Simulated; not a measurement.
# Bi6B6O4, r2SCAN: a self-consistent calculation at fixed positions

Program: an electronic-structure code (development build), plane waves with its own PAW datasets. The cell is a known structure type with other elements put in, then strained and with its atoms displaced. It was generated, and needn't be a real material.

## Input

Lengths are in Å, energies in eV and positions fractional. Keys for the starting density, mixing and convergence are left out.

```yaml
crystal:
  lattice:
    - [-0.003852, 3.624719, -0.014996]
    - [3.638714, -0.003852, -0.004206]
    - [1.839316, 1.888462, -19.048765]
  atoms:
    - { symbol: Bi, position: [0.070643, 0.05565, 0.884905] }
    - { symbol: Bi, position: [0.941866, 0.93756, 0.115071] }
    - { symbol: Bi, position: [0.210748, 0.20443, 0.585064] }
    - { symbol: Bi, position: [0.798271, 0.790324, 0.418259] }
    - { symbol: Bi, position: [0.385401, 0.381855, 0.235942] }
    - { symbol: Bi, position: [0.630824, 0.627079, 0.765575] }
    - { symbol: B, position: [0.140165, 0.147769, 0.708678] }
    - { symbol: B, position: [0.854836, 0.863765, 0.291428] }
    - { symbol: B, position: [0.278133, 0.28926, 0.426891] }
    - { symbol: B, position: [0.716156, 0.71654, 0.572259] }
    - { symbol: B, position: [0.477965, 0.481729, 0.045343] }
    - { symbol: B, position: [0.516656, 0.515371, 0.955949] }
    - { symbol: O, position: [0.582617, 0.088934, 0.828618] }
    - { symbol: O, position: [0.089288, 0.588756, 0.831549] }
    - { symbol: O, position: [0.410636, 0.915452, 0.169904] }
    - { symbol: O, position: [0.912614, 0.41275, 0.169732] }
kpoints:
  mp_grid: { grid: [5, 5, 1], shift: [0.5, 0.0, 0.5] }
magnetization:
  spin_polarized: false
scf:
  occupations: { method: fermi_dirac }
  lower_state_search: "off"
hamiltonian:
  pseudopotentials: { kind: paw }
  xc: r2scan
basis:
  ecutwfc: 500
```

## Result

- Free energy: -77654.7470 eV per cell, -4853.4217 eV per atom (its zero depends on the PAW datasets)
- Energy extrapolated to zero smearing: -77654.6322 eV per cell
- Valence electrons: 132
- k-points at the start of the run: 13
- Spin: not polarised

Electrons near each atom are the smooth valence density's integral over a sphere (radii in Å: Bi 1.40, B 1.15, O 0.95). The spheres may overlap, only waves up to 11 Å⁻¹ are summed, and the values aren't ionic charges.

| Atom | Electrons |
|---|---|
| Bi 1 | 13.10 |
| Bi 2 | 13.09 |
| Bi 3 | 12.93 |
| Bi 4 | 12.91 |
| Bi 5 | 12.88 |
| Bi 6 | 12.91 |
| B 7 | 2.40 |
| B 8 | 2.37 |
| B 9 | 2.35 |
| B 10 | 2.34 |
| B 11 | 2.53 |
| B 12 | 2.53 |
| O 13 | 5.91 |
| O 14 | 5.91 |
| O 15 | 5.90 |
| O 16 | 5.90 |

Long-wave Fourier components of the smooth valence density, as its integral over the cell times exp(-iG·r), in electrons:

| h k l | d, Å | Re | Im |
|---|---|---|---|
| 0 0 1 | 19.039 | 9.67 | 0.22 |
| 0 0 2 | 9.519 | -19.0 | -0.06 |
| 0 0 3 | 6.346 | -37.5 | 0.02 |
| 0 0 4 | 4.760 | -18.1 | 0.02 |
| 0 0 5 | 3.808 | 19.3 | -1.03 |
| 0 1 1 | 3.623 | 5.84 | 0.79 |
| 0 1 0 | 3.621 | 6.99 | 0.65 |
| 1 0 1 | 3.611 | 6.00 | -0.41 |
| 1 0 0 | 3.606 | 6.80 | -0.41 |
| 0 1 2 | 3.500 | 1.96 | -0.06 |
| 0 1 -1 | 3.496 | 2.59 | -0.41 |
| 1 0 2 | 3.493 | 3.21 | -0.36 |
| 1 0 -1 | 3.478 | 1.90 | -0.68 |
| 0 1 3 | 3.286 | 22.2 | -1.05 |

This state isn't known to be the ground state.
